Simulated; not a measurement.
# Mg4O6C2, a composed functional: a self-consistent calculation at fixed positions

Program: an electronic-structure code (development build), plane waves with its own PAW datasets. The cell is a known structure type with other elements put in, at an estimated volume. It was generated, and needn't be a real material.

## Input

Lengths are in Å, energies in eV and positions fractional. Keys for the starting density, mixing and convergence are left out.

```yaml
crystal:
  lattice:
    - [4.731087, 0.0, 0.0]
    - [0.0, 9.314937, 0.0]
    - [-0.108556, 0.0, 3.172032]
  atoms:
    - { symbol: Mg, position: [0.2109, 0.0781, 0.2191] }
    - { symbol: Mg, position: [0.7891, 0.5781, 0.7809] }
    - { symbol: Mg, position: [0.7891, 0.9219, 0.7809] }
    - { symbol: Mg, position: [0.2109, 0.4219, 0.2191] }
    - { symbol: O, position: [0.982, 0.25, 0.889] }
    - { symbol: O, position: [0.018, 0.75, 0.111] }
    - { symbol: O, position: [0.39, 0.6342, 0.334] }
    - { symbol: O, position: [0.61, 0.1342, 0.666] }
    - { symbol: O, position: [0.61, 0.3658, 0.666] }
    - { symbol: O, position: [0.39, 0.8658, 0.334] }
    - { symbol: C, position: [0.27, 0.75, 0.261] }
    - { symbol: C, position: [0.73, 0.25, 0.739] }
kpoints:
  mp_grid: { grid: [4, 2, 6], shift: [0.5, 0.0, 0.5] }
magnetization:
  spin_polarized: false
scf:
  occupations: { method: fermi_dirac }
  lower_state_search: "off"
hamiltonian:
  pseudopotentials: { kind: paw }
  xc: { exchange: slater, correlation: lda }
basis:
  ecutwfc: 420
```

## Result

- Free energy: -11424.3953 eV per cell, -952.0329 eV per atom (its zero depends on the PAW datasets)
- Energy extrapolated to zero smearing: -11424.3685 eV per cell
- Valence electrons: 84
- k-points at the start of the run: 24
- Spin: not polarised

Electrons near each atom are the smooth valence density's integral over a sphere (radii in Å: Mg 1.40, O 0.95, C 1.06). The spheres may overlap, only waves up to 11 Å⁻¹ are summed, and the values aren't ionic charges.

| Atom | Electrons |
|---|---|
| Mg 1 | 9.03 |
| Mg 2 | 9.03 |
| Mg 3 | 9.03 |
| Mg 4 | 9.03 |
| O 5 | 5.99 |
| O 6 | 5.99 |
| O 7 | 6.02 |
| O 8 | 6.02 |
| O 9 | 6.02 |
| O 10 | 6.02 |
| C 11 | 6.46 |
| C 12 | 6.46 |

Long-wave Fourier components of the smooth valence density, as its integral over the cell times exp(-iG·r), in electrons:

| h k l | d, Å | Re | Im |
|---|---|---|---|
| 1 0 0 | 4.728 | 1.99 | 0.00 |
| 0 2 0 | 4.657 | -0.02 | 0.00 |
| 1 1 0 | 4.216 | 1.84 | 0.00 |
| 1 -1 0 | 4.216 | -1.84 | 0.00 |
| 1 2 0 | 3.318 | -2.76 | 0.00 |
| 1 -2 0 | 3.318 | -2.76 | 0.00 |
| 0 0 1 | 3.172 | 2.97 | 0.00 |
| 0 1 1 | 3.003 | 8.37 | 0.00 |
| 0 1 -1 | 3.003 | -8.37 | 0.00 |
| 1 0 -1 | 2.677 | 52.6 | 0.00 |
| 0 2 1 | 2.622 | -2.21 | 0.00 |
| 0 2 -1 | 2.622 | -2.21 | 0.00 |
| 1 3 0 | 2.595 | -23.9 | 0.00 |
| 1 -3 0 | 2.595 | 23.9 | 0.00 |

This state isn't known to be the ground state.
